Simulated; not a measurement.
# MoO3La, r2SCAN: a self-consistent calculation at fixed positions

Program: an electronic-structure code (development build), plane waves with its own PAW datasets. The cell is a known structure type with other elements put in, at an estimated volume. It was generated, and needn't be a real material.

## Input

Lengths are in Å, energies in eV and positions fractional. Keys for the starting density, mixing and convergence are left out.

```yaml
crystal:
  lattice:
    - [4.24362625, 0.0, 0.0]
    - [0.0, 4.24362625, 0.0]
    - [0.0, 0.0, 4.24362625]
  atoms:
    - { symbol: Mo, position: [0.0, 0.0, 0.0], spin: 3.0 }
    - { symbol: O, position: [0.5, 0.0, 0.0] }
    - { symbol: O, position: [0.0, 0.5, 0.0] }
    - { symbol: O, position: [0.0, 0.0, 0.5] }
    - { symbol: La, position: [0.5, 0.5, 0.5] }
kpoints:
  mp_grid: { grid: [4, 4, 4], shift: [0.0, 0.0, 0.0] }
magnetization:
  spin_polarized: true
scf:
  occupations: { method: fermi_dirac }
hamiltonian:
  pseudopotentials: { kind: paw }
  xc: r2scan
basis:
  ecutwfc: 500
```

## Result

- Free energy: -12942.4122 eV per cell, -2588.4824 eV per atom (its zero depends on the PAW datasets)
- Energy extrapolated to zero smearing: -12942.3826 eV per cell
- Valence electrons: 43
- k-points at the start of the run: 10
- Spin: collinear
- Total spin moment of the cell: about 2.7 μB

Electrons near each atom are the smooth valence density's integral over a sphere (radii in Å: Mo 1.40, O 0.95, La 1.40). The spheres may overlap, only waves up to 11 Å⁻¹ are summed, and the values aren't ionic charges. The spin moments are the program's own, from other spheres that don't overlap.

| Atom | Electrons | Spin moment, μB |
|---|---|---|
| Mo 1 | 12.70 | 1.49 |
| O 2 | 5.67 | 0.09 |
| O 3 | 5.67 | 0.09 |
| O 4 | 5.67 | 0.09 |
| La 5 | 7.95 | 0.08 |

Long-wave Fourier components of the smooth valence density, as its integral over the cell times exp(-iG·r), in electrons:

| h k l | d, Å | Re | Im |
|---|---|---|---|
| 0 0 1 | 4.244 | 9.16 | 0.00 |
| 0 1 0 | 4.244 | 9.16 | 0.00 |
| 1 0 0 | 4.244 | 9.16 | 0.00 |
| 0 1 1 | 3.001 | 7.05 | 0.00 |
| 0 1 -1 | 3.001 | 7.05 | 0.00 |
| 1 0 1 | 3.001 | 7.05 | 0.00 |
| 1 0 -1 | 3.001 | 7.05 | 0.00 |
| 1 1 0 | 3.001 | 7.05 | 0.00 |
| 1 -1 0 | 3.001 | 7.05 | 0.00 |
| 1 1 1 | 2.450 | -8.16 | 0.00 |
| 1 1 -1 | 2.450 | -8.16 | 0.00 |
| 1 -1 1 | 2.450 | -8.16 | 0.00 |
| 1 -1 -1 | 2.450 | -8.16 | 0.00 |
| 0 0 2 | 2.122 | 16.4 | 0.00 |

This state isn't known to be the ground state.
